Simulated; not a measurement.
# Mn4Cs4O4, PBE: a self-consistent calculation at fixed positions

Program: an electronic-structure code (development build), plane waves with its own PAW datasets. The cell is a known structure type with other elements put in, then strained and with its atoms displaced. It was generated, and needn't be a real material.

## Input

Lengths are in Å, energies in eV and positions fractional. Keys for the starting density, mixing and convergence are left out.

```yaml
crystal:
  lattice:
    - [0.00389, 0.00371, 5.997709]
    - [4.993091, -4.987279, 2.999005]
    - [4.986753, 4.984832, -2.992542]
  atoms:
    - { symbol: Mn, position: [0.392475, 0.208883, 0.492959] }
    - { symbol: Mn, position: [0.391717, 0.497945, 0.785526] }
    - { symbol: Mn, position: [0.091715, 0.790076, 0.490312] }
    - { symbol: Mn, position: [0.104188, 0.500493, 0.199433] }
    - { symbol: Cs, position: [0.749578, 0.203961, 0.188016] }
    - { symbol: Cs, position: [0.079035, 0.177554, 0.807913] }
    - { symbol: Cs, position: [0.75689, 0.816571, 0.811745] }
    - { symbol: Cs, position: [0.454797, 0.821232, 0.194018] }
    - { symbol: O, position: [0.244925, 0.199462, 0.202854] }
    - { symbol: O, position: [0.554386, 0.185322, 0.794178] }
    - { symbol: O, position: [0.248923, 0.810586, 0.810708] }
    - { symbol: O, position: [0.943878, 0.807795, 0.203877] }
kpoints:
  mp_grid: { grid: [4, 3, 3], shift: [0.0, 0.0, 0.5] }
magnetization:
  spin_polarized: true
scf:
  occupations: { method: methfessel_paxton, width: 0.1735 }
hamiltonian:
  pseudopotentials: { kind: paw }
  xc: pbe
basis:
  ecutwfc: 420
```

## Result

- Free energy: -40545.1329 eV per cell, -3378.7611 eV per atom (its zero depends on the PAW datasets)
- Energy extrapolated to zero smearing: -40545.1335 eV per cell
- Valence electrons: 120
- k-points at the start of the run: 19
- Spin: collinear
- Total spin moment of the cell: about 0.1 μB

Electrons near each atom are the smooth valence density's integral over a sphere (radii in Å: Mn 1.40, Cs 1.40, O 0.95). The spheres may overlap, only waves up to 11 Å⁻¹ are summed, and the values aren't ionic charges. The spin moments are the program's own, from other spheres that don't overlap.

| Atom | Electrons | Spin moment, μB |
|---|---|---|
| Mn 1 | 14.07 | -3.39 |
| Mn 2 | 13.89 | 3.63 |
| Mn 3 | 14.01 | -3.39 |
| Mn 4 | 13.97 | 3.51 |
| Cs 5 | 6.74 | 0.00 |
| Cs 6 | 6.75 | 0.00 |
| Cs 7 | 6.75 | 0.00 |
| Cs 8 | 6.75 | 0.00 |
| O 9 | 5.58 | -0.01 |
| O 10 | 5.56 | -0.01 |
| O 11 | 5.54 | 0.01 |
| O 12 | 5.57 | -0.02 |

Long-wave Fourier components of the smooth valence density, as its integral over the cell times exp(-iG·r), in electrons:

| h k l | d, Å | Re | Im |
|---|---|---|---|
| 0 1 0 | 7.057 | -1.03 | -0.42 |
| 0 0 1 | 7.054 | -2.57 | -1.24 |
| 1 1 0 | 5.144 | -2.35 | 32.4 |
| 1 0 0 | 5.143 | 0.91 | -31.1 |
| 1 0 -1 | 5.138 | -0.30 | 30.6 |
| 1 1 -1 | 5.137 | 0.39 | -32.0 |
| 0 1 1 | 4.990 | -7.37 | 0.80 |
| 0 1 -1 | 4.988 | -7.74 | -0.22 |
| 1 1 1 | 3.583 | -0.22 | 7.97 |
| 1 0 1 | 3.582 | 0.65 | -9.98 |
| 1 2 0 | 3.582 | -1.96 | 7.77 |
| 1 -1 0 | 3.581 | 1.38 | -9.76 |
| 1 -1 -1 | 3.580 | -1.16 | 9.60 |
| 1 2 -1 | 3.579 | 1.61 | -10.7 |

This state isn't known to be the ground state.
